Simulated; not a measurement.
# TiSe2Li, HSE06: a self-consistent calculation at fixed positions

Program: an electronic-structure code (development build), plane waves with its own PAW datasets. The cell is a known structure type with other elements put in, at an estimated volume. It was generated, and needn't be a real material.

## Input

Lengths are in Å, energies in eV and positions fractional. Keys for the starting density, mixing and convergence are left out.

```yaml
crystal:
  lattice:
    - [3.535744, 0.0, 0.0]
    - [-1.767872, 3.062046, 0.0]
    - [0.0, 0.0, 5.912689]
  atoms:
    - { symbol: Ti, position: [0.0, 0.0, 0.0] }
    - { symbol: Se, position: [0.3333, 0.6667, 0.25] }
    - { symbol: Se, position: [0.6667, 0.3333, 0.75] }
    - { symbol: Li, position: [0.0, 0.0, 0.5] }
kpoints:
  mp_grid: { grid: [4, 4, 2], shift: [0, 0, 0] }
magnetization:
  spin_polarized: false
scf:
  occupations: { method: fermi_dirac }
hamiltonian:
  pseudopotentials: { kind: paw }
  xc: hse06
basis:
  ecutwfc: 420
```

## Result

The hybrid ran on the mesh above. Its free energy and density were then corrected to a 6×6×3 mesh, by adding the change that a PBE run showed between the two meshes.

- Free energy: -13649.8683 eV per cell, -3412.4671 eV per atom (its zero depends on the PAW datasets)
- Valence electrons: 47
- k-points at the start of the run: 14
- Spin: not polarised

Electrons near each atom are the smooth valence density's integral over a sphere (radii in Å: Ti 1.40, Se 1.40, Li 1.40). The spheres may overlap, only waves up to 11 Å⁻¹ are summed, and the values aren't ionic charges.

| Atom | Electrons |
|---|---|
| Ti 1 | 11.09 |
| Se 2 | 15.33 |
| Se 3 | 15.33 |
| Li 4 | 3.19 |

Long-wave Fourier components of the smooth valence density, as the integral over the cell of the density times exp(-iG·r), in electrons:

| h k l | d, Å | Re | Im |
|---|---|---|---|
| 0 0 1 | 5.913 | 7.72 | 0.00 |
| 0 1 0 | 3.062 | -1.81 | 0.00 |
| 1 0 0 | 3.062 | -1.81 | 0.00 |
| 1 -1 0 | 3.062 | -1.82 | 0.00 |
| 0 0 2 | 2.956 | -12.7 | 0.00 |
| 0 1 1 | 2.719 | 22.5 | 0.00 |
| 0 1 -1 | 2.719 | -12.8 | 0.00 |
| 1 0 1 | 2.719 | -12.8 | 0.00 |
| 1 0 -1 | 2.719 | 22.5 | 0.00 |
| 1 -1 1 | 2.719 | 22.5 | 0.00 |
| 1 -1 -1 | 2.719 | -12.8 | 0.00 |
| 0 1 2 | 2.127 | 14.9 | 0.00 |
| 0 1 -2 | 2.127 | 14.9 | 0.00 |
| 1 0 2 | 2.127 | 14.9 | 0.00 |

This state isn't known to be the ground state.
